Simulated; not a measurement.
# O6Ga2In2, PBE with spin-orbit coupling: a self-consistent calculation at fixed positions

Program: an electronic-structure code (development build), plane waves with its own PAW datasets. The cell is strained, with displaced atoms. It was generated, and needn't be a real material.

## Input

Lengths are in Å, energies in eV and positions fractional. Keys for the starting density, mixing and convergence are left out.

```yaml
crystal:
  lattice:
    - [1.685734, 2.810937, 0.008528]
    - [-1.646673, 2.788385, -0.05736]
    - [0.239642, -0.102543, 12.610577]
  atoms:
    - { symbol: O, position: [0.25895, 0.467047, 0.08363] }
    - { symbol: O, position: [0.699152, 0.679853, 0.573486] }
    - { symbol: O, position: [0.320182, 0.321879, 0.409965] }
    - { symbol: O, position: [0.71912, 0.701609, 0.925628] }
    - { symbol: O, position: [0.98756, 0.065548, 0.255495] }
    - { symbol: O, position: [0.0062, 0.035927, 0.753368] }
    - { symbol: Ga, position: [0.333489, 0.379792, 0.252136] }
    - { symbol: Ga, position: [0.643099, 0.694874, 0.746362] }
    - { symbol: In, position: [0.095091, 0.902011, 0.000945] }
    - { symbol: In, position: [0.95616, 0.040917, 0.483155] }
kpoints:
  mp_grid: { grid: [6, 6, 2], shift: [0.0, 0.0, 0.0] }
magnetization:
  noncollinear: true
  spin_orbit: true
scf:
  occupations: { method: gaussian, width: 0.0131 }
hamiltonian:
  pseudopotentials: { kind: paw_fr }
  xc: pbe
basis:
  ecutwfc: 420
```

## Result

- Free energy: -22167.7216 eV per cell, -2216.7722 eV per atom (its zero depends on the PAW datasets)
- Energy extrapolated to zero smearing: -22167.7216 eV per cell
- Valence electrons: 88
- k-points at the start of the run: 40
- Spin: spinor wavefunctions, with every site's spin moment under 0.01 μB

Electrons near each atom are the smooth valence density's integral over a sphere (radii in Å: O 0.95, Ga 1.40, In 1.40). The spheres may overlap, only waves up to 11 Å⁻¹ are summed, and the values aren't ionic charges.

| Atom | Electrons |
|---|---|
| O 1 | 5.92 |
| O 2 | 5.68 |
| O 3 | 5.78 |
| O 4 | 5.77 |
| O 5 | 5.78 |
| O 6 | 5.76 |
| Ga 7 | 12.86 |
| Ga 8 | 12.62 |
| In 9 | 12.80 |
| In 10 | 11.84 |

Long-wave Fourier components of the smooth valence density, as the integral over the cell of the density times exp(-iG·r), in electrons:

| h k l | d, Å | Re | Im |
|---|---|---|---|
| 0 0 1 | 12.602 | -0.33 | -2.23 |
| 0 0 2 | 6.301 | -0.33 | 2.80 |
| 0 0 3 | 4.201 | 2.33 | -3.17 |
| 0 0 4 | 3.151 | 34.3 | 1.85 |
| 1 0 0 | 2.880 | 7.68 | -2.57 |
| 0 1 0 | 2.844 | 2.45 | 5.04 |
| 1 0 1 | 2.823 | -20.8 | -7.97 |
| 0 1 -1 | 2.800 | 18.7 | 3.84 |
| 1 1 0 | 2.799 | 5.65 | 1.36 |
| 1 0 -1 | 2.793 | 22.6 | -4.58 |
| 0 1 1 | 2.750 | -23.5 | 13.0 |
| 1 1 -1 | 2.743 | -20.4 | 6.28 |
| 1 1 1 | 2.723 | 22.7 | -2.86 |
| 1 0 2 | 2.644 | 10.5 | 0.54 |

This state isn't known to be the ground state.
